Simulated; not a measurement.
# Ba2YO6Re, PBE: a self-consistent calculation at fixed positions

Program: an electronic-structure code (development build), plane waves with its own PAW datasets. The cell matches entry 1525765 of the Crystallography Open Database, at 0.971 times its volume per atom.

## Input

Lengths are in Å, energies in eV and positions fractional. Keys for the starting density, mixing and convergence are left out.

```yaml
crystal:
  lattice:
    - [0.0, 4.096535, 4.096535]
    - [4.096535, 0.0, 4.096535]
    - [4.096535, 4.096535, 0.0]
  atoms:
    - { symbol: Ba, position: [0.25, 0.25, 0.25] }
    - { symbol: Ba, position: [0.75, 0.75, 0.75] }
    - { symbol: "Y", position: [0.5, 0.5, 0.5] }
    - { symbol: O, position: [0.75, 0.25, 0.25] }
    - { symbol: O, position: [0.25, 0.75, 0.25] }
    - { symbol: O, position: [0.25, 0.75, 0.75] }
    - { symbol: O, position: [0.75, 0.25, 0.75] }
    - { symbol: O, position: [0.25, 0.25, 0.75] }
    - { symbol: O, position: [0.75, 0.75, 0.25] }
    - { symbol: Re, position: [0.0, 0.0, 0.0] }
kpoints:
  mp_grid: { grid: [4, 4, 4], shift: [0.0, 0.0, 0.0] }
magnetization:
  spin_polarized: false
scf:
  occupations: { method: fermi_dirac }
  lower_state_search: "off"
hamiltonian:
  pseudopotentials: { kind: paw }
  xc: pbe
basis:
  ecutwfc: 420
```

## Result

- Free energy: -30029.9985 eV per cell, -3002.9998 eV per atom (its zero depends on the PAW datasets)
- Energy extrapolated to zero smearing: -30029.9121 eV per cell
- Valence electrons: 82
- k-points at the start of the run: 8
- Spin: not polarised

Electrons near each atom are the smooth valence density's integral over a sphere (radii in Å: Ba 1.40, Y 1.40, O 0.95, Re 1.40). The spheres may overlap, only waves up to 11 Å⁻¹ are summed, and the values aren't ionic charges.

| Atom | Electrons |
|---|---|
| Ba 1 | 7.41 |
| Ba 2 | 7.41 |
| Y 3 | 10.00 |
| O 4 | 5.73 |
| O 5 | 5.73 |
| O 6 | 5.73 |
| O 7 | 5.73 |
| O 8 | 5.73 |
| O 9 | 5.73 |
| Re 10 | 13.86 |

Long-wave Fourier components of the smooth valence density, as its integral over the cell times exp(-iG·r), in electrons:

| h k l | d, Å | Re | Im |
|---|---|---|---|
| 0 0 1 | 4.730 | 3.41 | 0.00 |
| 0 1 0 | 4.730 | 3.41 | 0.00 |
| 1 0 0 | 4.730 | 3.41 | 0.00 |
| 1 1 1 | 4.730 | 3.41 | 0.00 |
| 0 1 1 | 4.096 | 17.2 | 0.00 |
| 1 0 1 | 4.096 | 17.2 | 0.00 |
| 1 1 0 | 4.096 | 17.2 | 0.00 |
| 0 1 -1 | 2.897 | 10.5 | 0.00 |
| 1 0 -1 | 2.897 | 10.5 | 0.00 |
| 1 1 2 | 2.897 | 10.5 | 0.00 |
| 1 -1 0 | 2.897 | 10.5 | 0.00 |
| 1 2 1 | 2.897 | 10.5 | 0.00 |
| 2 1 1 | 2.897 | 10.5 | 0.00 |
| 0 1 2 | 2.470 | 2.20 | 0.00 |

This state isn't known to be the ground state.
